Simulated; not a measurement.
# Zn4As2O10, PBE: a self-consistent calculation at fixed positions

Program: an electronic-structure code (development build), plane waves with its own PAW datasets. The cell is disordered. It was generated, and needn't be a real material.

## Input

Lengths are in Å, energies in eV and positions fractional. Keys for the starting density, mixing and convergence are left out.

```yaml
crystal:
  lattice:
    - [6.496785, -0.071329, 0.184495]
    - [1.339995, 6.245577, -0.907571]
    - [-0.492079, -0.058933, 5.434109]
  atoms:
    - { symbol: Zn, position: [0.042435, 0.367133, 0.287057] }
    - { symbol: Zn, position: [0.639931, 0.342226, 0.432094] }
    - { symbol: Zn, position: [0.733447, 0.890609, 0.275706] }
    - { symbol: Zn, position: [0.994817, 0.758877, 0.693288] }
    - { symbol: As, position: [0.760062, 0.51981, 0.910464] }
    - { symbol: As, position: [0.089413, 0.175084, 0.77486] }
    - { symbol: O, position: [0.302783, 0.004714, 0.137613] }
    - { symbol: O, position: [0.333682, 0.636393, 0.492496] }
    - { symbol: O, position: [0.292667, 0.452236, 0.751223] }
    - { symbol: O, position: [0.112956, 0.893082, 0.345061] }
    - { symbol: O, position: [0.457511, 0.575485, 0.151182] }
    - { symbol: O, position: [0.370416, 0.746392, 0.866098] }
    - { symbol: O, position: [0.372677, 0.281285, 0.058842] }
    - { symbol: O, position: [0.506396, 0.057904, 0.771746] }
    - { symbol: O, position: [0.348524, 0.175087, 0.478204] }
    - { symbol: O, position: [0.148562, 0.629759, 0.072276] }
kpoints:
  mp_grid: { grid: [3, 3, 4], shift: [0.0, 0.5, 0.5] }
magnetization:
  spin_polarized: false
scf:
  occupations: { method: fermi_dirac }
  lower_state_search: "off"
hamiltonian:
  pseudopotentials: { kind: paw }
  xc: pbe
basis:
  ecutwfc: 420
```

## Result

- Free energy: -28621.7909 eV per cell, -1788.8619 eV per atom (its zero depends on the PAW datasets)
- Energy extrapolated to zero smearing: -28621.5904 eV per cell
- Valence electrons: 138
- k-points at the start of the run: 18
- Spin: not polarised

Electrons near each atom are the smooth valence density's integral over a sphere (radii in Å: Zn 1.40, As 1.40, O 0.95). The spheres may overlap, only waves up to 11 Å⁻¹ are summed, and the values aren't ionic charges.

| Atom | Electrons |
|---|---|
| Zn 1 | 10.86 |
| Zn 2 | 10.82 |
| Zn 3 | 10.71 |
| Zn 4 | 10.85 |
| As 5 | 13.64 |
| As 6 | 13.46 |
| O 7 | 5.21 |
| O 8 | 5.23 |
| O 9 | 5.25 |
| O 10 | 5.25 |
| O 11 | 5.26 |
| O 12 | 5.20 |
| O 13 | 5.23 |
| O 14 | 5.20 |
| O 15 | 5.28 |
| O 16 | 5.25 |

Long-wave Fourier components of the smooth valence density, as its integral over the cell times exp(-iG·r), in electrons:

| h k l | d, Å | Re | Im |
|---|---|---|---|
| 1 0 0 | 6.375 | 4.86 | -14.6 |
| 0 1 0 | 6.248 | -12.7 | -3.93 |
| 0 0 1 | 5.375 | 2.76 | 1.07 |
| 1 1 0 | 4.944 | -3.55 | -2.85 |
| 0 1 -1 | 4.443 | -8.00 | 7.60 |
| 1 0 -1 | 4.172 | -7.44 | -9.02 |
| 1 -1 0 | 4.098 | 6.93 | -10.0 |
| 1 0 1 | 4.050 | 3.92 | 5.25 |
| 1 1 -1 | 3.947 | -14.2 | -15.2 |
| 0 1 1 | 3.785 | -8.45 | 4.72 |
| 1 -1 1 | 3.403 | 10.5 | 4.73 |
| 1 1 1 | 3.393 | -3.55 | -12.5 |
| 2 0 0 | 3.187 | -3.37 | -6.74 |
| 1 -1 -1 | 3.132 | -8.45 | -2.71 |

This state isn't known to be the ground state.
